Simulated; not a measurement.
# Sc2Co4, PBE +U: a self-consistent calculation at fixed positions

Program: an electronic-structure code (development build), plane waves with its own PAW datasets. The cell is a known structure type with other elements put in, then strained and with its atoms displaced. It was generated, and needn't be a real material.

## Input

Lengths are in Å, energies in eV and positions fractional. Keys for the starting density, mixing and convergence are left out.

```yaml
crystal:
  lattice:
    - [-0.125146, 3.42005, 3.57692]
    - [3.40693, -0.047312, 3.499086]
    - [3.431139, 3.366425, -0.071521]
  atoms:
    - { symbol: Sc, position: [0.022417, 0.972427, 0.003292] }
    - { symbol: Sc, position: [0.212742, 0.250007, 0.268332] }
    - { symbol: Co, position: [0.607815, 0.665043, 0.583082] }
    - { symbol: Co, position: [0.151728, 0.601216, 0.64737] }
    - { symbol: Co, position: [0.643588, 0.636897, 0.104505] }
    - { symbol: Co, position: [0.64119, 0.104747, 0.662734] }
kpoints:
  mp_grid: { grid: [4, 5, 5], shift: [0.0, 0.5, 0.0] }
magnetization:
  spin_polarized: false
scf:
  occupations: { method: methfessel_paxton, width: 0.2493 }
  lower_state_search: "off"
hamiltonian:
  pseudopotentials: { kind: paw }
  xc: pbe
  hubbard:
    projectors: all-electron-ortho-atomic
    sites: [{ species: Co, l: d, u_eff: 3.93 }]
basis:
  ecutwfc: 420
```

## Result

- Free energy: -24765.0112 eV per cell, -4127.5019 eV per atom (its zero depends on the PAW datasets)
- Energy extrapolated to zero smearing: -24765.0150 eV per cell
- Valence electrons: 90
- k-points at the start of the run: 51
- Spin: not polarised

Electrons near each atom are the smooth valence density's integral over a sphere (radii in Å: Sc 1.40, Co 1.39). The spheres may overlap, only waves up to 11 Å⁻¹ are summed, and the values aren't ionic charges.

| Atom | Electrons |
|---|---|
| Sc 1 | 9.61 |
| Sc 2 | 9.64 |
| Co 3 | 16.94 |
| Co 4 | 16.95 |
| Co 5 | 16.98 |
| Co 6 | 16.94 |

Eigenvalues of the Hubbard occupation matrices (for one spin):

- Co 3 3d: 0.71 0.76 0.83 0.86 0.87
- Co 4 3d: 0.73 0.77 0.82 0.85 0.87
- Co 5 3d: 0.72 0.74 0.83 0.85 0.88
- Co 6 3d: 0.72 0.74 0.82 0.86 0.88

Long-wave Fourier components of the smooth valence density, as its integral over the cell times exp(-iG·r), in electrons:

| h k l | d, Å | Re | Im |
|---|---|---|---|
| 1 0 0 | 4.127 | -11.3 | 11.0 |
| 0 0 1 | 4.040 | -10.2 | 14.2 |
| 0 1 0 | 4.010 | -9.11 | 16.5 |
| 1 1 1 | 3.935 | -18.6 | -6.51 |
| 1 1 0 | 3.571 | -4.49 | -1.04 |
| 0 1 1 | 3.478 | 0.99 | 1.79 |
| 1 0 1 | 3.416 | 4.32 | -0.88 |
| 1 0 -1 | 2.546 | 10.5 | 4.09 |
| 1 -1 0 | 2.474 | 10.1 | 9.19 |
| 2 1 1 | 2.470 | 10.2 | -3.27 |
| 0 1 -1 | 2.467 | 9.28 | -2.46 |
| 1 2 1 | 2.441 | 10.2 | 2.33 |
| 1 1 2 | 2.402 | 9.33 | -13.0 |
| 2 1 0 | 2.172 | 19.8 | 14.4 |

This state isn't known to be the ground state.
